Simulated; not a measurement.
# Bi2Mg2Ba, PBE: a self-consistent calculation at fixed positions

Program: an electronic-structure code (development build), plane waves with its own PAW datasets. The cell matches entry 7221204 of the Crystallography Open Database, at 1.033 times its volume per atom.

## Input

Lengths are in Å, energies in eV and positions fractional. Keys for the starting density, mixing and convergence are left out.

```yaml
crystal:
  lattice:
    - [2.45654, 4.254849, 0.0]
    - [-2.45654, 4.254849, 0.0]
    - [0.0, 0.0, 8.309779]
  atoms:
    - { symbol: Bi, position: [0.3333, 0.3334, 0.2641] }
    - { symbol: Bi, position: [0.6667, 0.6666, 0.7359] }
    - { symbol: Mg, position: [0.3333, 0.3334, 0.6274] }
    - { symbol: Mg, position: [0.6667, 0.6666, 0.3726] }
    - { symbol: Ba, position: [0.0, 0.0, 0.0] }
kpoints:
  mp_grid: { grid: [4, 4, 2], shift: [0.0, 0.0, 0.0] }
magnetization:
  spin_polarized: false
scf:
  occupations: { method: fermi_dirac }
  lower_state_search: "off"
hamiltonian:
  pseudopotentials: { kind: paw }
  xc: pbe
basis:
  ecutwfc: 420
```

## Result

- Free energy: -34593.3443 eV per cell, -6918.6689 eV per atom (its zero depends on the PAW datasets)
- Energy extrapolated to zero smearing: -34593.3406 eV per cell
- Valence electrons: 60
- k-points at the start of the run: 14
- Spin: not polarised

Electrons near each atom are the smooth valence density's integral over a sphere (radii in Å: Bi 1.40, Mg 1.40, Ba 1.40). The spheres may overlap, only waves up to 11 Å⁻¹ are summed, and the values aren't ionic charges.

| Atom | Electrons |
|---|---|
| Bi 1 | 13.01 |
| Bi 2 | 13.01 |
| Mg 3 | 8.81 |
| Mg 4 | 8.81 |
| Ba 5 | 7.35 |

Long-wave Fourier components of the smooth valence density, as its integral over the cell times exp(-iG·r), in electrons:

| h k l | d, Å | Re | Im |
|---|---|---|---|
| 0 0 1 | 8.310 | -7.06 | 0.00 |
| 0 1 0 | 4.255 | -13.3 | 0.00 |
| 1 0 0 | 4.255 | -13.3 | 0.00 |
| 1 1 0 | 4.255 | -13.3 | 0.00 |
| 0 0 2 | 4.155 | -15.9 | 0.00 |
| 0 1 1 | 3.787 | 3.66 | 0.00 |
| 0 1 -1 | 3.787 | 18.5 | 0.00 |
| 1 0 1 | 3.787 | 3.65 | 0.00 |
| 1 0 -1 | 3.787 | 18.5 | 0.00 |
| 1 1 1 | 3.787 | 18.5 | 0.00 |
| 1 1 -1 | 3.787 | 3.65 | 0.00 |
| 0 1 2 | 2.973 | 1.50 | 0.00 |
| 0 1 -2 | 2.973 | 21.1 | 0.00 |
| 1 0 2 | 2.973 | 1.49 | 0.00 |

This state isn't known to be the ground state.
